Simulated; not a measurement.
# Np2Ir4, PBE: a self-consistent calculation at fixed positions

Program: an electronic-structure code (development build), plane waves with its own PAW datasets. The cell matches entry 1523574 of the Crystallography Open Database, at 1.003 times its volume per atom.

## Input

Lengths are in Å, energies in eV and positions fractional. Keys for the starting density, mixing and convergence are left out.

```yaml
crystal:
  lattice:
    - [0.0, 3.745643, 3.745643]
    - [3.745643, 0.0, 3.745643]
    - [3.745643, 3.745643, 0.0]
  atoms:
    - { symbol: Np, position: [0.0, 0.0, 0.0] }
    - { symbol: Np, position: [0.25, 0.25, 0.25] }
    - { symbol: Ir, position: [0.625, 0.625, 0.625] }
    - { symbol: Ir, position: [0.125, 0.625, 0.625] }
    - { symbol: Ir, position: [0.625, 0.625, 0.125] }
    - { symbol: Ir, position: [0.625, 0.125, 0.625] }
kpoints:
  mp_grid: { grid: [4, 4, 4], shift: [0.0, 0.0, 0.0] }
magnetization:
  spin_polarized: false
scf:
  occupations: { method: gaussian, width: 0.0213 }
  lower_state_search: "off"
hamiltonian:
  pseudopotentials: { kind: paw }
  xc: pbe
basis:
  ecutwfc: 420
```

## Result

- Free energy: -76872.1152 eV per cell, -12812.0192 eV per atom (its zero depends on the PAW datasets)
- Energy extrapolated to zero smearing: -76872.1105 eV per cell
- Valence electrons: 98
- k-points at the start of the run: 8
- Spin: not polarised

Electrons near each atom are the smooth valence density's integral over a sphere (radii in Å: Np 1.40, Ir 1.40). The spheres may overlap, only waves up to 11 Å⁻¹ are summed, and the values aren't ionic charges.

| Atom | Electrons |
|---|---|
| Np 1 | 12.17 |
| Np 2 | 12.17 |
| Ir 3 | 16.23 |
| Ir 4 | 16.23 |
| Ir 5 | 16.23 |
| Ir 6 | 16.23 |

Long-wave Fourier components of the smooth valence density, as the integral over the cell of the density times exp(-iG·r), in electrons:

| h k l | d, Å | Re | Im |
|---|---|---|---|
| 0 1 0 | 4.325 | -8.61 | 8.61 |
| 1 0 0 | 4.325 | -8.61 | 8.61 |
| 1 1 1 | 4.325 | -8.61 | -8.61 |
| 0 0 1 | 4.325 | -8.61 | 8.61 |
| 1 1 2 | 2.649 | 10.4 | 0.00 |
| 1 2 1 | 2.649 | 10.4 | 0.00 |
| 1 -1 0 | 2.649 | 10.4 | 0.00 |
| 2 1 1 | 2.649 | 10.4 | 0.00 |
| 0 1 -1 | 2.649 | 10.4 | 0.00 |
| 1 0 -1 | 2.649 | 10.4 | 0.00 |
| 0 1 2 | 2.259 | 13.7 | 13.7 |
| 0 2 1 | 2.259 | 13.7 | 13.7 |
| 1 0 2 | 2.259 | 13.7 | 13.7 |
| 1 2 0 | 2.259 | 13.7 | 13.7 |

This state isn't known to be the ground state.
